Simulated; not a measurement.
# LuKSe2, CAM-B3LYP: a self-consistent calculation at fixed positions

Program: an electronic-structure code (development build), plane waves with its own PAW datasets. The cell is a known structure type with other elements put in, at an estimated volume. It was generated, and needn't be a real material.

## Input

Lengths are in Å, energies in eV and positions fractional. Keys for the starting density, mixing and convergence are left out.

```yaml
crystal:
  lattice:
    - [4.016275, 0.0, 0.0]
    - [-2.008138, 3.478202, 0.0]
    - [-2.008138, 1.159401, 7.414528]
  atoms:
    - { symbol: Lu, position: [0.5, 0.5, 0.5] }
    - { symbol: K, position: [0.0, 0.0, 0.0] }
    - { symbol: Se, position: [0.23369, 0.76631, 0.70107] }
    - { symbol: Se, position: [0.76631, 0.23369, 0.29893] }
kpoints:
  mp_grid: { grid: [3, 3, 2], shift: [0, 0, 0] }
magnetization:
  spin_polarized: false
scf:
  occupations: { method: fermi_dirac }
hamiltonian:
  pseudopotentials: { kind: paw }
  xc: cam_b3lyp
basis:
  ecutwfc: 420
```

## Result

The hybrid ran on the mesh above. Its free energy and density were then corrected to a 5×5×3 mesh, by adding the change that a BLYP run showed between the two meshes.

- Free energy: -27274.0986 eV per cell, -6818.5246 eV per atom (its zero depends on the PAW datasets)
- Valence electrons: 66
- k-points at the start of the run: 8
- Spin: not polarised

Electrons near each atom are the smooth valence density's integral over a sphere (radii in Å: Lu 1.40, K 1.40, Se 1.40). The spheres may overlap, only waves up to 11 Å⁻¹ are summed, and the values aren't ionic charges.

| Atom | Electrons |
|---|---|
| Lu 1 | 22.85 |
| K 2 | 7.88 |
| Se 3 | 15.26 |
| Se 4 | 15.26 |

Long-wave Fourier components of the smooth valence density, as its integral over the cell times exp(-iG·r), in electrons:

| h k l | d, Å | Re | Im |
|---|---|---|---|
| 0 0 1 | 7.415 | -24.2 | 0.00 |
| 0 0 2 | 3.707 | 4.67 | 0.00 |
| 1 0 0 | 3.436 | -10.3 | 0.00 |
| 0 1 0 | 3.436 | -10.3 | 0.00 |
| 1 -1 -1 | 3.436 | -10.3 | 0.00 |
| 1 0 -1 | 3.320 | 0.67 | 0.00 |
| 1 -1 0 | 3.320 | 0.68 | 0.00 |
| 0 1 1 | 3.320 | 0.67 | 0.00 |
| 0 1 -1 | 2.949 | 41.9 | 0.00 |
| 1 0 1 | 2.949 | 41.9 | 0.00 |
| 1 -1 -2 | 2.949 | 41.9 | 0.00 |
| 1 0 -2 | 2.740 | -1.50 | 0.00 |
| 1 -1 1 | 2.740 | -1.51 | 0.00 |
| 0 1 2 | 2.740 | -1.50 | 0.00 |

This state isn't known to be the ground state.
